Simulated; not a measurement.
# CdZr4As3, a composed functional: a self-consistent calculation at fixed positions

Program: an electronic-structure code (development build), plane waves with its own PAW datasets. The cell is a known structure type with other elements put in, at an estimated volume. It was generated, and needn't be a real material.

## Input

Lengths are in Å, energies in eV and positions fractional. Keys for the starting density, mixing and convergence are left out.

```yaml
crystal:
  lattice:
    - [4.10723, 0.0, 0.0]
    - [0.0, 4.10723, 0.0]
    - [0.0, 0.0, 10.195706]
  atoms:
    - { symbol: Cd, position: [0.0, 0.0, 0.5] }
    - { symbol: Zr, position: [0.0, 0.5, 0.15912] }
    - { symbol: Zr, position: [0.5, 0.0, 0.15912] }
    - { symbol: Zr, position: [0.0, 0.5, 0.84088] }
    - { symbol: Zr, position: [0.5, 0.0, 0.84088] }
    - { symbol: As, position: [0.5, 0.5, 0.29233] }
    - { symbol: As, position: [0.5, 0.5, 0.70767] }
    - { symbol: As, position: [0.0, 0.0, 0.0] }
kpoints:
  mp_grid: { grid: [3, 3, 1], shift: [0, 0, 0] }
magnetization:
  spin_polarized: false
scf:
  occupations: { method: fermi_dirac }
hamiltonian:
  pseudopotentials: { kind: paw }
  xc:
    exchange: hjs_pbesol
    correlation: pbesol
    exx: { coeff: 0.225, omega: 0.214 }
basis:
  ecutwfc: 420
```

## Result

The hybrid ran on the mesh above. Its free energy and density were then corrected to a 5×5×2 mesh, by adding the change that a PBEsol run showed between the two meshes.

- Free energy: -39257.9869 eV per cell, -4907.2484 eV per atom (its zero depends on the PAW datasets)
- Valence electrons: 113
- k-points at the start of the run: 3
- Spin: not polarised

Electrons near each atom are the smooth valence density's integral over a sphere (radii in Å: Cd 1.40, Zr 1.40, As 1.40). The spheres may overlap, only waves up to 11 Å⁻¹ are summed, and the values aren't ionic charges.

| Atom | Electrons |
|---|---|
| Cd 1 | 18.50 |
| Zr 2 | 10.54 |
| Zr 3 | 10.54 |
| Zr 4 | 10.54 |
| Zr 5 | 10.54 |
| As 6 | 14.64 |
| As 7 | 14.64 |
| As 8 | 14.87 |

Long-wave Fourier components of the smooth valence density, as its integral over the cell times exp(-iG·r), in electrons:

| h k l | d, Å | Re | Im |
|---|---|---|---|
| 0 0 1 | 10.196 | 11.7 | 0.00 |
| 0 0 2 | 5.098 | -7.51 | 0.00 |
| 0 1 0 | 4.107 | 3.93 | 0.00 |
| 1 0 0 | 4.107 | 3.93 | 0.00 |
| 0 1 1 | 3.810 | 2.19 | 0.00 |
| 0 1 -1 | 3.810 | 2.19 | 0.00 |
| 1 0 1 | 3.810 | 2.19 | 0.00 |
| 1 0 -1 | 3.810 | 2.19 | 0.00 |
| 0 0 3 | 3.399 | -15.2 | 0.00 |
| 0 1 2 | 3.198 | 42.8 | 0.00 |
| 0 1 -2 | 3.198 | 42.8 | 0.00 |
| 1 0 2 | 3.198 | 42.8 | 0.00 |
| 1 0 -2 | 3.198 | 42.8 | 0.00 |
| 1 1 0 | 2.904 | 20.2 | 0.00 |

This state isn't known to be the ground state.
